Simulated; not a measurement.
# Ag2Cr3Se6Sr, a composed functional: a self-consistent calculation at fixed positions

Program: an electronic-structure code (development build), plane waves with its own PAW datasets. The cell is a stack of two films. It was generated, and needn't be a real material.

## Input

Lengths are in Å, energies in eV and positions fractional. Keys for the starting density, mixing and convergence are left out.

```yaml
crystal:
  lattice:
    - [3.698789, 0.02897, -0.032001]
    - [0.063765, 8.183343, 0.078691]
    - [-0.073648, 0.082272, 9.023708]
  atoms:
    - { symbol: Ag, position: [0.845445, 0.000576, 0.098411] }
    - { symbol: Ag, position: [0.47008, 0.192737, 0.399001] }
    - { symbol: Cr, position: [0.319523, 0.509085, 0.218431], spin: 3.0 }
    - { symbol: Cr, position: [0.937007, 0.733472, 0.495807], spin: 3.0 }
    - { symbol: Se, position: [0.869367, 0.72997, 0.232572] }
    - { symbol: Se, position: [0.372257, 0.925492, 0.524084] }
    - { symbol: Se, position: [0.812887, 0.302864, 0.178748] }
    - { symbol: Se, position: [0.381561, 0.493982, 0.495591] }
    - { symbol: Sr, position: [0.244067, 0.190542, 0.81873] }
    - { symbol: Cr, position: [0.285394, 0.718435, 0.8456], spin: 3.0 }
    - { symbol: Se, position: [0.7813, 0.907748, 0.864135] }
    - { symbol: Se, position: [0.779974, 0.469306, 0.799172] }
kpoints:
  mp_grid: { grid: [5, 3, 2], shift: [0.5, 0.5, 0.5] }
magnetization:
  spin_polarized: true
scf:
  occupations: { method: methfessel_paxton, width: 0.2755 }
hamiltonian:
  pseudopotentials: { kind: paw }
  xc: { exchange: { rpw86: 0.24, pbe: 0.76 }, correlation: lda }
basis:
  ecutwfc: 420
```

## Result

- Free energy: -62227.9797 eV per cell, -5185.6650 eV per atom (its zero depends on the PAW datasets)
- Energy extrapolated to zero smearing: -62227.9883 eV per cell
- Valence electrons: 186
- k-points at the start of the run: 15
- Spin: collinear
- Total spin moment of the cell: about 10.0 μB

Electrons near each atom are the smooth valence density's integral over a sphere (radii in Å: Ag 1.40, Cr 1.40, Se 1.40, Sr 1.40). The spheres may overlap, only waves up to 11 Å⁻¹ are summed, and the values aren't ionic charges. The spin moments are the program's own, from other spheres that don't overlap.

| Atom | Electrons | Spin moment, μB |
|---|---|---|
| Ag 1 | 18.29 | 0.00 |
| Ag 2 | 18.13 | 0.01 |
| Cr 3 | 13.21 | 2.92 |
| Cr 4 | 13.32 | 2.66 |
| Se 5 | 15.24 | -0.09 |
| Se 6 | 15.25 | -0.02 |
| Se 7 | 15.21 | -0.03 |
| Se 8 | 15.11 | -0.12 |
| Sr 9 | 8.08 | 0.01 |
| Cr 10 | 13.05 | 3.29 |
| Se 11 | 15.50 | -0.04 |
| Se 12 | 15.10 | -0.07 |

Long-wave Fourier components of the smooth valence density, as its integral over the cell times exp(-iG·r), in electrons:

| h k l | d, Å | Re | Im |
|---|---|---|---|
| 0 0 1 | 9.021 | -6.69 | -16.5 |
| 0 1 0 | 8.181 | -0.39 | 14.1 |
| 0 1 1 | 6.118 | -3.54 | 1.79 |
| 0 1 -1 | 6.004 | 24.9 | -4.84 |
| 0 0 2 | 4.511 | -5.80 | 16.7 |
| 0 2 0 | 4.091 | 4.32 | 10.9 |
| 0 1 2 | 3.982 | 22.6 | 4.70 |
| 0 1 -2 | 3.919 | 28.7 | 9.51 |
| 0 2 1 | 3.752 | -3.53 | 19.1 |
| 0 2 -1 | 3.699 | 18.0 | -5.75 |
| 1 0 0 | 3.698 | -2.54 | 15.1 |
| 1 0 -1 | 3.442 | 19.0 | 34.8 |
| 1 0 1 | 3.401 | 36.4 | 27.6 |
| 1 1 0 | 3.390 | 5.65 | 33.5 |

A later search on this cell and these settings reached a state 2.1 meV per atom lower, so the state above isn't the ground state.
